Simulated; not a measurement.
# VK3O8C, PBE: a self-consistent calculation at fixed positions

Program: an electronic-structure code (development build), plane waves with its own PAW datasets. The cell matches entry 7121125 of the Crystallography Open Database, at 1.000 times its volume per atom.

## Input

Lengths are in Å, energies in eV and positions fractional. Keys for the starting density, mixing and convergence are left out.

```yaml
crystal:
  lattice:
    - [4.5, 4.6485, 0.0]
    - [4.5, -4.6485, 0.0]
    - [3.0415, 0.0, -4.70324]
  atoms:
    - { symbol: V, position: [0.41528, 0.41528, 0.79619] }
    - { symbol: K, position: [0.0055, 0.0055, 0.7153] }
    - { symbol: K, position: [0.77035, 0.33365, 0.15714] }
    - { symbol: K, position: [0.33365, 0.77035, 0.15714] }
    - { symbol: O, position: [0.3083, 0.3083, 0.1407] }
    - { symbol: O, position: [0.6639, 0.6639, 0.7278] }
    - { symbol: O, position: [0.6616, 0.6616, 0.3377] }
    - { symbol: O, position: [0.9232, 0.9232, 0.304] }
    - { symbol: O, position: [0.4437, 0.1649, 0.7023] }
    - { symbol: O, position: [0.1649, 0.4437, 0.7023] }
    - { symbol: O, position: [0.6468, 0.232, 0.7336] }
    - { symbol: O, position: [0.232, 0.6468, 0.7336] }
    - { symbol: C, position: [0.7554, 0.7554, 0.446] }
kpoints:
  mp_grid: { grid: [3, 3, 4], shift: [0.0, 0.0, 0.0] }
magnetization:
  spin_polarized: false
scf:
  occupations: { method: tetrahedron }
  lower_state_search: "off"
hamiltonian:
  pseudopotentials: { kind: paw }
  xc: pbe
basis:
  ecutwfc: 420
```

## Result

- Free energy: -12318.2496 eV per cell, -947.5577 eV per atom (its zero depends on the PAW datasets)
- Valence electrons: 92
- k-points at the start of the run: 14
- Spin: not polarised

Electrons near each atom are the smooth valence density's integral over a sphere (radii in Å: V 1.40, K 1.40, O 0.95, C 1.06). The spheres may overlap, only waves up to 11 Å⁻¹ are summed, and the values aren't ionic charges.

| Atom | Electrons |
|---|---|
| V 1 | 14.25 |
| K 2 | 7.83 |
| K 3 | 7.85 |
| K 4 | 7.85 |
| O 5 | 5.70 |
| O 6 | 5.92 |
| O 7 | 5.97 |
| O 8 | 5.95 |
| O 9 | 5.70 |
| O 10 | 5.70 |
| O 11 | 5.68 |
| O 12 | 5.68 |
| C 13 | 5.95 |

Long-wave Fourier components of the smooth valence density, as the integral over the cell of the density times exp(-iG·r), in electrons:

| h k l | d, Å | Re | Im |
|---|---|---|---|
| 0 1 0 | 5.864 | -12.8 | -2.58 |
| 1 0 0 | 5.864 | -12.8 | -2.58 |
| 0 1 1 | 4.782 | 6.41 | -16.8 |
| 1 0 1 | 4.782 | 6.41 | -16.8 |
| 0 0 1 | 4.703 | 0.12 | 16.4 |
| 1 -1 0 | 4.649 | 18.1 | 0.00 |
| 1 1 1 | 4.298 | -12.5 | 2.02 |
| 1 1 0 | 3.779 | 11.8 | 12.2 |
| 1 -1 1 | 3.306 | -6.74 | 4.33 |
| 1 -1 -1 | 3.306 | -6.74 | -4.33 |
| 0 2 1 | 3.156 | 7.28 | 21.1 |
| 2 0 1 | 3.156 | 7.28 | 21.1 |
| 0 1 -1 | 3.088 | -13.9 | 0.03 |
| 1 0 -1 | 3.088 | -13.9 | 0.03 |

This state isn't known to be the ground state.
